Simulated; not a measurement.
# Se4P2Si, PBEsol: a self-consistent calculation at fixed positions

Program: an electronic-structure code (development build), plane waves with its own PAW datasets. The cell is a known structure type with other elements put in, then strained and with its atoms displaced. It was generated, and needn't be a real material.

## Input

Lengths are in Å, energies in eV and positions fractional. Keys for the starting density, mixing and convergence are left out.

```yaml
crystal:
  lattice:
    - [-0.006032, 5.645726, -0.054368]
    - [5.597688, -0.006032, -0.047248]
    - [2.839966, 2.870636, -5.228613]
  atoms:
    - { symbol: Se, position: [0.369168, 0.358594, 0.730637] }
    - { symbol: Se, position: [0.625114, 0.109066, 0.215752] }
    - { symbol: Se, position: [0.820268, 0.838439, 0.815693] }
    - { symbol: Se, position: [0.096502, 0.630959, 0.275562] }
    - { symbol: P, position: [0.680128, 0.25553, 0.562148] }
    - { symbol: P, position: [0.473258, 0.510701, 0.014993] }
    - { symbol: Si, position: [0.008954, 0.997353, 0.991656] }
kpoints:
  mp_grid: { grid: [4, 4, 4], shift: [0.5, 0.0, 0.0] }
magnetization:
  spin_polarized: false
scf:
  occupations: { method: fermi_dirac }
  lower_state_search: "off"
hamiltonian:
  pseudopotentials: { kind: paw }
  xc: pbesol
basis:
  ecutwfc: 420
```

## Result

- Free energy: -23794.2792 eV per cell, -3399.1827 eV per atom (its zero depends on the PAW datasets)
- Energy extrapolated to zero smearing: -23794.2274 eV per cell
- Valence electrons: 78
- k-points at the start of the run: 32
- Spin: not polarised

Electrons near each atom are the smooth valence density's integral over a sphere (radii in Å: Se 1.40, P 1.39, Si 1.40). The spheres may overlap, only waves up to 11 Å⁻¹ are summed, and the values aren't ionic charges.

| Atom | Electrons |
|---|---|
| Se 1 | 15.62 |
| Se 2 | 15.04 |
| Se 3 | 15.28 |
| Se 4 | 15.09 |
| P 5 | 5.14 |
| P 6 | 4.67 |
| Si 7 | 3.70 |

Long-wave Fourier components of the smooth valence density, as its integral over the cell times exp(-iG·r), in electrons:

| h k l | d, Å | Re | Im |
|---|---|---|---|
| 0 0 1 | 5.176 | 7.35 | 0.29 |
| 1 0 1 | 4.997 | -0.77 | 0.37 |
| 0 1 1 | 4.959 | 9.41 | 3.09 |
| 1 0 0 | 4.916 | -4.22 | 6.62 |
| 0 1 0 | 4.889 | -1.08 | -0.67 |
| 1 -1 0 | 3.979 | 2.12 | -1.62 |
| 1 1 1 | 3.970 | 1.74 | -1.64 |
| 1 1 2 | 3.190 | 10.0 | -42.8 |
| 1 -1 1 | 3.157 | 5.77 | 44.7 |
| 1 -1 -1 | 3.152 | 8.31 | -39.8 |
| 1 1 0 | 3.112 | -5.51 | 43.3 |
| 1 0 2 | 2.970 | -1.51 | 12.7 |
| 0 1 2 | 2.960 | -13.8 | 0.06 |
| 1 0 -1 | 2.919 | 0.01 | 10.2 |

This state isn't known to be the ground state.
